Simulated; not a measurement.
# F6TiRb2Se, r2SCAN: a self-consistent calculation at fixed positions

Program: an electronic-structure code (development build), plane waves with its own PAW datasets. The cell is a known structure type with other elements put in, then strained and with its atoms displaced. It was generated, and needn't be a real material.

## Input

Lengths are in Å, energies in eV and positions fractional. Keys for the starting density, mixing and convergence are left out.

```yaml
crystal:
  lattice:
    - [0.081972, 4.38026, 4.366473]
    - [4.487981, 0.013331, 4.435114]
    - [4.436345, 4.397266, 0.064967]
  atoms:
    - { symbol: F, position: [0.769896, 0.211252, 0.227453] }
    - { symbol: F, position: [0.224554, 0.774136, 0.225571] }
    - { symbol: F, position: [0.231928, 0.802106, 0.776727] }
    - { symbol: F, position: [0.784239, 0.231933, 0.780728] }
    - { symbol: F, position: [0.249001, 0.20594, 0.769876] }
    - { symbol: F, position: [0.79137, 0.739044, 0.225512] }
    - { symbol: Ti, position: [0.985097, 0.010479, 0.990285], spin: 1.0 }
    - { symbol: Rb, position: [0.263948, 0.262536, 0.232463] }
    - { symbol: Rb, position: [0.744826, 0.723173, 0.762122] }
    - { symbol: Se, position: [0.504043, 0.514917, 0.507419] }
kpoints:
  mp_grid: { grid: [4, 4, 4], shift: [0.0, 0.0, 0.5] }
magnetization:
  spin_polarized: true
scf:
  occupations: { method: gaussian, width: 0.0555 }
hamiltonian:
  pseudopotentials: { kind: paw }
  xc: r2scan
basis:
  ecutwfc: 500
```

## Result

- Free energy: -19405.8052 eV per cell, -1940.5805 eV per atom (its zero depends on the PAW datasets)
- Energy extrapolated to zero smearing: -19405.8025 eV per cell
- Valence electrons: 88
- k-points at the start of the run: 32
- Spin: collinear
- Total spin moment of the cell: about -2.0 μB

Electrons near each atom are the smooth valence density's integral over a sphere (radii in Å: F 0.96, Ti 1.40, Rb 1.40, Se 1.40). The spheres may overlap, only waves up to 11 Å⁻¹ are summed, and the values aren't ionic charges. The spin moments are the program's own, from other spheres that don't overlap.

| Atom | Electrons | Spin moment, μB |
|---|---|---|
| F 1 | 6.73 | -0.02 |
| F 2 | 6.71 | -0.07 |
| F 3 | 6.76 | -0.04 |
| F 4 | 6.77 | -0.05 |
| F 5 | 6.71 | -0.05 |
| F 6 | 6.72 | -0.09 |
| Ti 7 | 11.81 | 0.16 |
| Rb 8 | 7.46 | 0.00 |
| Rb 9 | 7.46 | 0.00 |
| Se 10 | 14.68 | -0.93 |

Long-wave Fourier components of the smooth valence density, as its integral over the cell times exp(-iG·r), in electrons:

| h k l | d, Å | Re | Im |
|---|---|---|---|
| 1 1 1 | 5.131 | 5.43 | 2.62 |
| 0 1 0 | 5.110 | 0.90 | 0.67 |
| 0 0 1 | 5.031 | 3.03 | 1.13 |
| 1 0 0 | 5.005 | 0.63 | 0.83 |
| 0 1 1 | 4.420 | 23.5 | -0.10 |
| 1 0 1 | 4.382 | 23.4 | -0.60 |
| 1 1 0 | 4.367 | 23.0 | -3.26 |
| 1 2 1 | 3.155 | 18.0 | -4.58 |
| 1 1 2 | 3.123 | 17.7 | 1.67 |
| 1 -1 0 | 3.101 | 16.6 | -2.34 |
| 0 1 -1 | 3.095 | 16.5 | -3.22 |
| 2 1 1 | 3.092 | 16.5 | 0.22 |
| 1 0 -1 | 3.060 | 16.3 | 1.44 |
| 1 2 2 | 2.688 | -7.60 | 4.16 |

This state isn't known to be the ground state.
